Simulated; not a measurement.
# NaOCN2, r2SCAN: a self-consistent calculation at fixed positions

Program: an electronic-structure code (development build), plane waves with its own PAW datasets. The cell is a crystal's, with a point defect. It was generated, and needn't be a real material.

## Input

Lengths are in Å, energies in eV and positions fractional. Keys for the starting density, mixing and convergence are left out.

```yaml
crystal:
  lattice:
    - [1.24308, -3.673502, 0.007897]
    - [-0.030086, 2.055741, -3.211478]
    - [4.60499, 3.705714, 0.066163]
  atoms:
    - { symbol: Na, position: [0.454154, 0.490542, 0.484647] }
    - { symbol: O, position: [0.936923, 0.088694, 0.764733] }
    - { symbol: C, position: [0.001152, 0.003827, 0.989804] }
    - { symbol: "N", position: [0.040307, 0.899922, 0.227134] }
    - { symbol: "N", position: [0.299861, 0.717586, 0.859405] }
kpoints:
  mp_grid: { grid: [6, 6, 4], shift: [0.0, 0.5, 0.5] }
magnetization:
  spin_polarized: false
scf:
  occupations: { method: fermi_dirac }
  lower_state_search: "off"
hamiltonian:
  pseudopotentials: { kind: paw }
  xc: r2scan
basis:
  ecutwfc: 500
```

## Result

- Free energy: -3071.2891 eV per cell, -614.2578 eV per atom (its zero depends on the PAW datasets)
- Energy extrapolated to zero smearing: -3071.2094 eV per cell
- Valence electrons: 29
- k-points at the start of the run: 72
- Spin: not polarised

Electrons near each atom are the smooth valence density's integral over a sphere (radii in Å: Na 1.40, O 0.95, C 1.06, N 1.02). The spheres may overlap, only waves up to 11 Å⁻¹ are summed, and the values aren't ionic charges.

| Atom | Electrons |
|---|---|
| Na 1 | 8.18 |
| O 2 | 5.90 |
| C 3 | 5.03 |
| N 4 | 5.02 |
| N 5 | 4.23 |

Long-wave Fourier components of the smooth valence density, as its integral over the cell times exp(-iG·r), in electrons:

| h k l | d, Å | Re | Im |
|---|---|---|---|
| 0 0 1 | 5.459 | -0.74 | 3.74 |
| 1 -1 -1 | 3.282 | 1.94 | 2.03 |
| 1 0 0 | 3.244 | 2.31 | -4.44 |
| 0 1 0 | 3.215 | 1.45 | 2.66 |
| 1 0 -1 | 3.103 | 9.07 | -0.75 |
| 1 -1 0 | 3.092 | 10.5 | 4.13 |
| 0 1 1 | 3.019 | 10.7 | 3.69 |
| 0 0 2 | 2.730 | 0.41 | 4.01 |
| 1 -1 -2 | 2.598 | 6.94 | 1.30 |
| 0 1 -1 | 2.575 | 6.48 | 0.86 |
| 1 0 1 | 2.553 | 7.40 | 0.93 |
| 1 0 -2 | 2.359 | -11.9 | -0.17 |
| 1 -1 1 | 2.334 | -10.9 | -2.24 |
| 0 1 2 | 2.295 | -10.7 | -1.90 |

This state isn't known to be the ground state.
